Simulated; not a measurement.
# Ce2B4Ru6, a composed functional: a self-consistent calculation at fixed positions

Program: an electronic-structure code (development build), plane waves with its own PAW datasets. The cell is a slab in vacuum. It was generated, and needn't be a real material.

## Input

Lengths are in Å, energies in eV and positions fractional. Keys for the starting density, mixing and convergence are left out.

```yaml
crystal:
  lattice:
    - [6.341191, 0.0, 0.0]
    - [-2.037982, 4.928753, 0.0]
    - [0.0, 0.0, 21.22668306]
  atoms:
    - { symbol: Ce, position: [0.023372, 0.005583, 0.40043939] }
    - { symbol: Ce, position: [0.351724, 0.226734, 0.53674247] }
    - { symbol: B, position: [0.801859, 0.45625, 0.4496496] }
    - { symbol: B, position: [0.084589, 0.557068, 0.57594295] }
    - { symbol: B, position: [0.528781, 0.777767, 0.48296407] }
    - { symbol: B, position: [0.855833, 0.953961, 0.59667149] }
    - { symbol: Ru, position: [0.210868, 0.637596, 0.46093479] }
    - { symbol: Ru, position: [0.475095, 0.735344, 0.59956061] }
    - { symbol: Ru, position: [0.565628, 0.03028, 0.40632169] }
    - { symbol: Ru, position: [0.836197, 0.198872, 0.51793604] }
    - { symbol: Ru, position: [0.568498, 0.555096, 0.40312857] }
    - { symbol: Ru, position: [0.858056, 0.686856, 0.52968727] }
kpoints:
  mp_grid: { grid: [3, 4, 1], shift: [0.0, 0.0, 0.0] }
magnetization:
  spin_polarized: false
scf:
  occupations: { method: fermi_dirac, width: 0.1105 }
  lower_state_search: "off"
hamiltonian:
  pseudopotentials: { kind: paw }
  xc: { exchange: slater, correlation: pbe }
efield:
  axis: 3
  dipole_correction: true
basis:
  ecutwfc: 420
```

## Result

- Free energy: -47492.0451 eV per cell, -3957.6704 eV per atom (its zero depends on the PAW datasets)
- Energy extrapolated to zero smearing: -47491.7140 eV per cell
- Valence electrons: 132
- k-points at the start of the run: 7
- Spin: not polarised

Electrons near each atom are the smooth valence density's integral over a sphere (radii in Å: Ce 1.40, B 1.15, Ru 1.40). The spheres may overlap, only waves up to 11 Å⁻¹ are summed, and the values aren't ionic charges.

| Atom | Electrons |
|---|---|
| Ce 1 | 9.32 |
| Ce 2 | 9.27 |
| B 3 | 3.16 |
| B 4 | 2.55 |
| B 5 | 3.18 |
| B 6 | 2.66 |
| Ru 7 | 15.34 |
| Ru 8 | 14.93 |
| Ru 9 | 15.19 |
| Ru 10 | 15.39 |
| Ru 11 | 15.28 |
| Ru 12 | 15.60 |

Long-wave Fourier components of the smooth valence density, as its integral over the cell times exp(-iG·r), in electrons:

| h k l | d, Å | Re | Im |
|---|---|---|---|
| 0 0 1 | 21.227 | -117 | -10.0 |
| 0 0 2 | 10.613 | 79.7 | 15.1 |
| 0 0 3 | 7.076 | -34.4 | -12.7 |
| 1 0 0 | 5.860 | -14.3 | 13.4 |
| 1 0 1 | 5.649 | 11.7 | -8.50 |
| 1 0 -1 | 5.649 | 7.45 | -15.4 |
| 0 0 4 | 5.307 | -2.30 | 4.38 |
| 1 0 2 | 5.130 | 0.45 | 2.08 |
| 1 0 -2 | 5.130 | 4.61 | 14.5 |
| 0 1 0 | 4.929 | -2.79 | 19.4 |
| 0 1 1 | 4.801 | -0.08 | -18.7 |
| 0 1 -1 | 4.801 | 7.48 | -13.4 |
| 1 -1 0 | 4.777 | -2.76 | 14.4 |
| 1 -1 1 | 4.660 | -0.42 | -12.3 |

This state isn't known to be the ground state.
